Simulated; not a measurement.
# Ni4Se8, a composed functional +U: a self-consistent calculation at fixed positions

Program: an electronic-structure code (development build), plane waves with its own PAW datasets. The cell is a known structure type with other elements put in, at an estimated volume. It was generated, and needn't be a real material.

## Input

Lengths are in Å, energies in eV and positions fractional. Keys for the starting density, mixing and convergence are left out.

```yaml
crystal:
  lattice:
    - [5.876267, 0.0, 0.0]
    - [0.0, 5.876267, 0.0]
    - [0.0, 0.0, 5.876267]
  atoms:
    - { symbol: Ni, position: [0.0, 0.0, 0.0] }
    - { symbol: Ni, position: [0.5, 0.0, 0.5] }
    - { symbol: Ni, position: [0.5, 0.5, 0.0] }
    - { symbol: Ni, position: [0.0, 0.5, 0.5] }
    - { symbol: Se, position: [0.38616, 0.38616, 0.38616] }
    - { symbol: Se, position: [0.11384, 0.61384, 0.88616] }
    - { symbol: Se, position: [0.88616, 0.11384, 0.61384] }
    - { symbol: Se, position: [0.61384, 0.88616, 0.11384] }
    - { symbol: Se, position: [0.61384, 0.61384, 0.61384] }
    - { symbol: Se, position: [0.88616, 0.38616, 0.11384] }
    - { symbol: Se, position: [0.11384, 0.88616, 0.38616] }
    - { symbol: Se, position: [0.38616, 0.11384, 0.88616] }
kpoints:
  mp_grid: { grid: [3, 3, 3], shift: [0.5, 0.5, 0.5] }
magnetization:
  spin_polarized: false
scf:
  occupations: { method: gaussian, width: 0.1383 }
  lower_state_search: "off"
hamiltonian:
  pseudopotentials: { kind: paw }
  xc: { exchange: { b88: 0.78, rpw86: 0.22 }, correlation: pbe }
  hubbard:
    projectors: atomic
    sites: [{ species: Ni, l: d, u: 5.49, j: 0.45 }]
basis:
  ecutwfc: 420
```

## Result

- Free energy: -67284.3150 eV per cell, -5607.0262 eV per atom (its zero depends on the PAW datasets)
- Energy extrapolated to zero smearing: -67284.2706 eV per cell
- Valence electrons: 200
- k-points at the start of the run: 4
- Spin: not polarised

Electrons near each atom are the smooth valence density's integral over a sphere (radii in Å: Ni 1.38, Se 1.40). The spheres may overlap, only waves up to 11 Å⁻¹ are summed, and the values aren't ionic charges.

| Atom | Electrons |
|---|---|
| Ni 1 | 17.86 |
| Ni 2 | 17.86 |
| Ni 3 | 17.86 |
| Ni 4 | 17.86 |
| Se 5 | 15.08 |
| Se 6 | 15.08 |
| Se 7 | 15.08 |
| Se 8 | 15.08 |
| Se 9 | 15.08 |
| Se 10 | 15.08 |
| Se 11 | 15.08 |
| Se 12 | 15.08 |

Eigenvalues of the Hubbard occupation matrices (for one spin):

- Ni 1 3d: 0.84 0.84 0.97 0.97 0.97
- Ni 2 3d: 0.84 0.84 0.97 0.97 0.97
- Ni 3 3d: 0.84 0.84 0.97 0.97 0.97
- Ni 4 3d: 0.84 0.84 0.97 0.97 0.97

Long-wave Fourier components of the smooth valence density, as its integral over the cell times exp(-iG·r), in electrons:

| h k l | d, Å | Re | Im |
|---|---|---|---|
| 1 1 1 | 3.393 | 17.8 | 0.00 |
| 1 1 -1 | 3.393 | 17.8 | 0.00 |
| 1 -1 1 | 3.393 | 17.8 | 0.00 |
| 1 -1 -1 | 3.393 | 17.8 | 0.00 |
| 0 0 2 | 2.938 | 66.2 | 0.00 |
| 0 2 0 | 2.938 | 66.2 | 0.00 |
| 2 0 0 | 2.938 | 66.2 | 0.00 |
| 0 2 1 | 2.628 | 51.3 | 0.00 |
| 0 2 -1 | 2.628 | -51.3 | 0.00 |
| 1 0 2 | 2.628 | 51.3 | 0.00 |
| 1 0 -2 | 2.628 | -51.3 | 0.00 |
| 2 1 0 | 2.628 | 51.3 | 0.00 |
| 2 -1 0 | 2.628 | -51.3 | 0.00 |
| 1 1 2 | 2.399 | -36.1 | 0.00 |

This state isn't known to be the ground state.
